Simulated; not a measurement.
# F6NaPr2Rh, r2SCAN: a self-consistent calculation at fixed positions

Program: an electronic-structure code (development build), plane waves with its own PAW datasets. The cell is a known structure type with other elements put in, then strained and with its atoms displaced. It was generated, and needn't be a real material.

## Input

Lengths are in Å, energies in eV and positions fractional. Keys for the starting density, mixing and convergence are left out.

```yaml
crystal:
  lattice:
    - [-0.104785, 4.335366, 4.360066]
    - [4.157739, -0.011243, 4.266524]
    - [4.154077, 4.238162, -0.007581]
  atoms:
    - { symbol: F, position: [0.792631, 0.250249, 0.208791] }
    - { symbol: F, position: [0.186338, 0.769847, 0.249999] }
    - { symbol: F, position: [0.22067, 0.744415, 0.783712] }
    - { symbol: F, position: [0.762912, 0.215283, 0.773431] }
    - { symbol: F, position: [0.282306, 0.226054, 0.715022] }
    - { symbol: F, position: [0.766883, 0.770091, 0.24876] }
    - { symbol: Na, position: [0.556411, 0.434043, 0.509587] }
    - { symbol: Pr, position: [0.240127, 0.230236, 0.232956] }
    - { symbol: Pr, position: [0.764295, 0.725956, 0.766073] }
    - { symbol: Rh, position: [0.969745, 0.980721, 0.047667] }
kpoints:
  mp_grid: { grid: [4, 4, 4], shift: [0.0, 0.5, 0.0] }
magnetization:
  spin_polarized: false
scf:
  occupations: { method: fermi_dirac }
  lower_state_search: standard
hamiltonian:
  pseudopotentials: { kind: paw }
  xc: r2scan
basis:
  ecutwfc: 500
```

## Result

- Free energy: -26659.6655 eV per cell, -2665.9666 eV per atom (its zero depends on the PAW datasets)
- Energy extrapolated to zero smearing: -26659.2050 eV per cell
- Valence electrons: 94
- k-points at the start of the run: 32
- Spin: not polarised

Electrons near each atom are the smooth valence density's integral over a sphere (radii in Å: F 0.96, Na 1.40, Pr 1.40, Rh 1.40). The spheres may overlap, only waves up to 11 Å⁻¹ are summed, and the values aren't ionic charges.

| Atom | Electrons |
|---|---|
| F 1 | 6.83 |
| F 2 | 6.82 |
| F 3 | 6.71 |
| F 4 | 6.74 |
| F 5 | 6.70 |
| F 6 | 6.85 |
| Na 7 | 8.74 |
| Pr 8 | 10.39 |
| Pr 9 | 10.39 |
| Rh 10 | 17.47 |

Long-wave Fourier components of the smooth valence density, as its integral over the cell times exp(-iG·r), in electrons:

| h k l | d, Å | Re | Im |
|---|---|---|---|
| 1 0 0 | 5.047 | 13.2 | 5.75 |
| 0 1 0 | 4.903 | 10.3 | -1.41 |
| 0 0 1 | 4.896 | 10.1 | -3.68 |
| 1 1 1 | 4.883 | 7.36 | -0.08 |
| 1 1 0 | 4.316 | 15.8 | 6.44 |
| 1 0 1 | 4.291 | 17.1 | -6.06 |
| 0 1 1 | 4.206 | 16.4 | -1.27 |
| 2 1 1 | 3.073 | 18.6 | -0.30 |
| 1 0 -1 | 3.048 | 17.7 | 8.98 |
| 1 -1 0 | 3.042 | 17.0 | -7.99 |
| 0 1 -1 | 3.014 | 16.3 | 8.74 |
| 1 2 1 | 2.978 | 16.9 | 8.92 |
| 1 1 2 | 2.967 | 16.7 | -1.94 |
| 2 1 0 | 2.632 | 8.12 | 7.17 |

This state isn't known to be the ground state.
